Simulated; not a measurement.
# Sn2S6, a composed functional: a self-consistent calculation at fixed positions

Program: an electronic-structure code (development build), plane waves with its own PAW datasets. The cell is a known structure type with other elements put in, at an estimated volume. It was generated, and needn't be a real material.

## Input

Lengths are in Å, energies in eV and positions fractional. Keys for the starting density, mixing and convergence are left out.

```yaml
crystal:
  lattice:
    - [5.549311, 0.0, 0.0]
    - [0.0, 5.549311, 0.0]
    - [0.0, 0.0, 5.549311]
  atoms:
    - { symbol: Sn, position: [0.0, 0.0, 0.0] }
    - { symbol: Sn, position: [0.5, 0.5, 0.5] }
    - { symbol: S, position: [0.25, 0.0, 0.5] }
    - { symbol: S, position: [0.5, 0.75, 0.0] }
    - { symbol: S, position: [0.75, 0.0, 0.5] }
    - { symbol: S, position: [0.5, 0.25, 0.0] }
    - { symbol: S, position: [0.0, 0.5, 0.75] }
    - { symbol: S, position: [0.0, 0.5, 0.25] }
kpoints:
  mp_grid: { grid: [2, 2, 2], shift: [0, 0, 0] }
magnetization:
  spin_polarized: false
scf:
  occupations: { method: gaussian, width: 0.2301 }
hamiltonian:
  pseudopotentials: { kind: paw }
  xc:
    exchange: pbe
    correlation: pbe
    exx: { coeff: 0.379, omega: 0.222 }
basis:
  ecutwfc: 420
```

## Result

The hybrid ran on the mesh above. Its free energy and density were then corrected to a 3×3×3 mesh, by adding the change that a PBE run showed between the two meshes.

- Free energy: -17470.4474 eV per cell, -2183.8059 eV per atom (its zero depends on the PAW datasets)
- Valence electrons: 64
- k-points at the start of the run: 4
- Spin: not polarised

Electrons near each atom are the smooth valence density's integral over a sphere (radii in Å: Sn 1.40, S 1.32). The spheres may overlap, only waves up to 11 Å⁻¹ are summed, and the values aren't ionic charges.

| Atom | Electrons |
|---|---|
| Sn 1 | 11.77 |
| Sn 2 | 11.77 |
| S 3 | 4.96 |
| S 4 | 4.96 |
| S 5 | 4.96 |
| S 6 | 4.96 |
| S 7 | 4.96 |
| S 8 | 4.96 |

Long-wave Fourier components of the smooth valence density, as its integral over the cell times exp(-iG·r), in electrons:

| h k l | d, Å | Re | Im |
|---|---|---|---|
| 0 1 1 | 3.924 | 12.1 | 0.00 |
| 0 1 -1 | 3.924 | 12.1 | 0.00 |
| 1 0 1 | 3.924 | 12.1 | 0.00 |
| 1 0 -1 | 3.924 | 12.1 | 0.00 |
| 1 1 0 | 3.924 | 12.1 | 0.00 |
| 1 -1 0 | 3.924 | 12.1 | 0.00 |
| 0 0 2 | 2.775 | 19.0 | 0.00 |
| 0 2 0 | 2.775 | 19.0 | 0.00 |
| 2 0 0 | 2.775 | 19.0 | 0.00 |
| 0 1 2 | 2.482 | 6.65 | 0.00 |
| 0 1 -2 | 2.482 | 6.65 | 0.00 |
| 0 2 1 | 2.482 | -6.65 | 0.00 |
| 0 2 -1 | 2.482 | -6.65 | 0.00 |
| 1 0 2 | 2.482 | -6.65 | 0.00 |

This state isn't known to be the ground state.
